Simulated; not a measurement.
# Pb4Pt4, a composed functional: a self-consistent calculation at fixed positions

Program: an electronic-structure code (development build), plane waves with its own PAW datasets. The cell is a known structure type with other elements put in, then strained and with its atoms displaced. It was generated, and needn't be a real material.

## Input

Lengths are in Å, energies in eV and positions fractional. Keys for the starting density, mixing and convergence are left out.

```yaml
crystal:
  lattice:
    - [6.463654, -0.06272, 0.032199]
    - [-0.03776, 3.84494, -0.003098]
    - [0.034855, -0.005571, 6.96921]
  atoms:
    - { symbol: Pb, position: [0.189305, 0.268688, 0.566107] }
    - { symbol: Pb, position: [0.325582, 0.761776, 0.070418] }
    - { symbol: Pb, position: [0.707481, 0.22831, 0.925762] }
    - { symbol: Pb, position: [0.802578, 0.736245, 0.430495] }
    - { symbol: Pt, position: [0.012377, 0.233679, 0.190783] }
    - { symbol: Pt, position: [0.49957, 0.766716, 0.677606] }
    - { symbol: Pt, position: [0.513196, 0.258379, 0.303796] }
    - { symbol: Pt, position: [0.999119, 0.737071, 0.806177] }
kpoints:
  mp_grid: { grid: [2, 3, 2], shift: [0, 0, 0] }
magnetization:
  spin_polarized: false
scf:
  occupations: { method: fermi_dirac }
hamiltonian:
  pseudopotentials: { kind: paw }
  xc: { exchange: pbesol, correlation: pbesol, exx: { coeff: 0.208 } }
basis:
  ecutwfc: 420
```

## Result

The hybrid ran on the mesh above. Its free energy and density were then corrected to a 3×5×3 mesh, by adding the change that a PBEsol run showed between the two meshes.

- Free energy: -96824.4518 eV per cell, -12103.0565 eV per atom (its zero depends on the PAW datasets)
- Valence electrons: 128
- k-points at the start of the run: 8
- Spin: not polarised

Electrons near each atom are the smooth valence density's integral over a sphere (radii in Å: Pb 1.40, Pt 1.40). The spheres may overlap, only waves up to 11 Å⁻¹ are summed, and the values aren't ionic charges.

| Atom | Electrons |
|---|---|
| Pb 1 | 12.10 |
| Pb 2 | 12.09 |
| Pb 3 | 12.11 |
| Pb 4 | 12.15 |
| Pt 5 | 16.94 |
| Pt 6 | 16.97 |
| Pt 7 | 16.99 |
| Pt 8 | 16.97 |

Long-wave Fourier components of the smooth valence density, as its integral over the cell times exp(-iG·r), in electrons:

| h k l | d, Å | Re | Im |
|---|---|---|---|
| 0 0 1 | 6.969 | -1.30 | -0.60 |
| 1 0 0 | 6.463 | -0.29 | 1.23 |
| 1 0 1 | 4.762 | 7.68 | 1.45 |
| 1 0 -1 | 4.715 | 8.42 | -1.92 |
| 0 1 0 | 3.844 | 1.02 | 0.06 |
| 0 0 2 | 3.485 | -13.9 | -1.89 |
| 0 1 -1 | 3.368 | 33.1 | -1.12 |
| 0 1 1 | 3.364 | -27.4 | -1.48 |
| 1 -1 0 | 3.333 | -1.38 | 2.50 |
| 1 1 0 | 3.276 | -1.68 | -1.29 |
| 2 0 0 | 3.231 | 22.5 | -1.71 |
| 1 0 2 | 3.080 | -24.3 | 2.27 |
| 1 0 -2 | 3.054 | 21.9 | -2.62 |
| 1 -1 1 | 3.014 | -24.9 | -3.78 |

This state isn't known to be the ground state.
